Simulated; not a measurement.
# Bi2Se3, revPBE: a self-consistent calculation at fixed positions

Program: an electronic-structure code (development build), plane waves with its own PAW datasets. The cell matches entry 9011965 of the Crystallography Open Database, at 0.989 times its volume per atom.

## Input

Lengths are in Å, energies in eV and positions fractional. Keys for the starting density, mixing and convergence are left out.

```yaml
crystal:
  lattice:
    - [2.06356303, 1.19139759, 9.50875697]
    - [-2.06356303, 1.19139759, 9.50875697]
    - [0.0, -2.38279518, 9.50875697]
  atoms:
    - { symbol: Bi, position: [0.4008, 0.4008, 0.4008] }
    - { symbol: Bi, position: [0.5992, 0.5992, 0.5992] }
    - { symbol: Se, position: [0.0, 0.0, 0.0] }
    - { symbol: Se, position: [0.2117, 0.2117, 0.2117] }
    - { symbol: Se, position: [0.7883, 0.7883, 0.7883] }
kpoints:
  mp_grid: { grid: [5, 5, 5], shift: [0.0, 0.0, 0.0] }
magnetization:
  spin_polarized: false
scf:
  occupations: { method: fermi_dirac }
  lower_state_search: "off"
hamiltonian:
  pseudopotentials: { kind: paw }
  xc: revpbe
basis:
  ecutwfc: 420
```

## Result

- Free energy: -41237.2016 eV per cell, -8247.4403 eV per atom (its zero depends on the PAW datasets)
- Energy extrapolated to zero smearing: -41237.1995 eV per cell
- Valence electrons: 78
- k-points at the start of the run: 19
- Spin: not polarised

Electrons near each atom are the smooth valence density's integral over a sphere (radii in Å: Bi 1.40, Se 1.40). The spheres may overlap, only waves up to 11 Å⁻¹ are summed, and the values aren't ionic charges.

| Atom | Electrons |
|---|---|
| Bi 1 | 12.68 |
| Bi 2 | 12.68 |
| Se 3 | 14.99 |
| Se 4 | 14.94 |
| Se 5 | 14.94 |

Long-wave Fourier components of the smooth valence density, as its integral over the cell times exp(-iG·r), in electrons:

| h k l | d, Å | Re | Im |
|---|---|---|---|
| 1 1 1 | 9.509 | 3.23 | 0.00 |
| 2 2 2 | 4.754 | -8.25 | 0.00 |
| 0 0 1 | 3.546 | 2.83 | 0.00 |
| 0 1 0 | 3.546 | 2.83 | 0.00 |
| 1 0 0 | 3.546 | 2.83 | 0.00 |
| 0 1 1 | 3.467 | -3.46 | 0.00 |
| 1 0 1 | 3.467 | -3.46 | 0.00 |
| 1 1 0 | 3.467 | -3.46 | 0.00 |
| 1 1 2 | 3.195 | 11.0 | 0.00 |
| 1 2 1 | 3.195 | 11.0 | 0.00 |
| 2 1 1 | 3.195 | 11.0 | 0.00 |
| 3 3 3 | 3.170 | 17.0 | 0.00 |
| 1 2 2 | 3.029 | 47.3 | 0.00 |
| 2 1 2 | 3.029 | 47.3 | 0.00 |

This state isn't known to be the ground state.
